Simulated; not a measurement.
# TiCs2Cl6, PBE: a self-consistent calculation at fixed positions

Program: an electronic-structure code (development build), plane waves with its own PAW datasets. The cell matches entry 1010194 of the Crystallography Open Database, at 1.042 times its volume per atom.

## Input

Lengths are in Å, energies in eV and positions fractional. Keys for the starting density, mixing and convergence are left out.

```yaml
crystal:
  lattice:
    - [0.0, 5.179438, 5.179438]
    - [5.179438, 0.0, 5.179438]
    - [5.179438, 5.179438, 0.0]
  atoms:
    - { symbol: Ti, position: [0.0, 0.0, 0.0] }
    - { symbol: Cs, position: [0.25, 0.25, 0.25] }
    - { symbol: Cs, position: [0.75, 0.75, 0.75] }
    - { symbol: Cl, position: [0.77, 0.23, 0.23] }
    - { symbol: Cl, position: [0.23, 0.77, 0.23] }
    - { symbol: Cl, position: [0.23, 0.77, 0.77] }
    - { symbol: Cl, position: [0.77, 0.23, 0.77] }
    - { symbol: Cl, position: [0.23, 0.23, 0.77] }
    - { symbol: Cl, position: [0.77, 0.77, 0.23] }
kpoints:
  mp_grid: { grid: [3, 3, 3], shift: [0.0, 0.0, 0.0] }
magnetization:
  spin_polarized: false
scf:
  occupations: { method: fermi_dirac }
  lower_state_search: "off"
hamiltonian:
  pseudopotentials: { kind: paw }
  xc: pbe
basis:
  ecutwfc: 420
```

## Result

- Free energy: -20334.9235 eV per cell, -2259.4359 eV per atom (its zero depends on the PAW datasets)
- Energy extrapolated to zero smearing: -20334.9235 eV per cell
- Valence electrons: 72
- k-points at the start of the run: 4
- Spin: not polarised

Electrons near each atom are the smooth valence density's integral over a sphere (radii in Å: Ti 1.40, Cs 1.40, Cl 1.28). The spheres may overlap, only waves up to 11 Å⁻¹ are summed, and the values aren't ionic charges.

| Atom | Electrons |
|---|---|
| Ti 1 | 10.92 |
| Cs 2 | 6.69 |
| Cs 3 | 6.69 |
| Cl 4 | 6.21 |
| Cl 5 | 6.21 |
| Cl 6 | 6.21 |
| Cl 7 | 6.21 |
| Cl 8 | 6.21 |
| Cl 9 | 6.21 |

Long-wave Fourier components of the smooth valence density, as its integral over the cell times exp(-iG·r), in electrons:

| h k l | d, Å | Re | Im |
|---|---|---|---|
| 0 0 1 | 5.981 | 14.6 | 0.00 |
| 0 1 0 | 5.981 | 14.6 | 0.00 |
| 1 0 0 | 5.981 | 14.6 | 0.00 |
| 1 1 1 | 5.981 | 14.6 | 0.00 |
| 0 1 1 | 5.179 | 9.33 | 0.00 |
| 1 0 1 | 5.179 | 9.33 | 0.00 |
| 1 1 0 | 5.179 | 9.33 | 0.00 |
| 0 1 -1 | 3.662 | 8.16 | 0.00 |
| 1 0 -1 | 3.662 | 8.16 | 0.00 |
| 1 1 2 | 3.662 | 8.16 | 0.00 |
| 1 2 1 | 3.662 | 8.16 | 0.00 |
| 1 -1 0 | 3.662 | 8.16 | 0.00 |
| 2 1 1 | 3.662 | 8.16 | 0.00 |
| 0 1 2 | 3.123 | 6.41 | 0.00 |

This state isn't known to be the ground state.
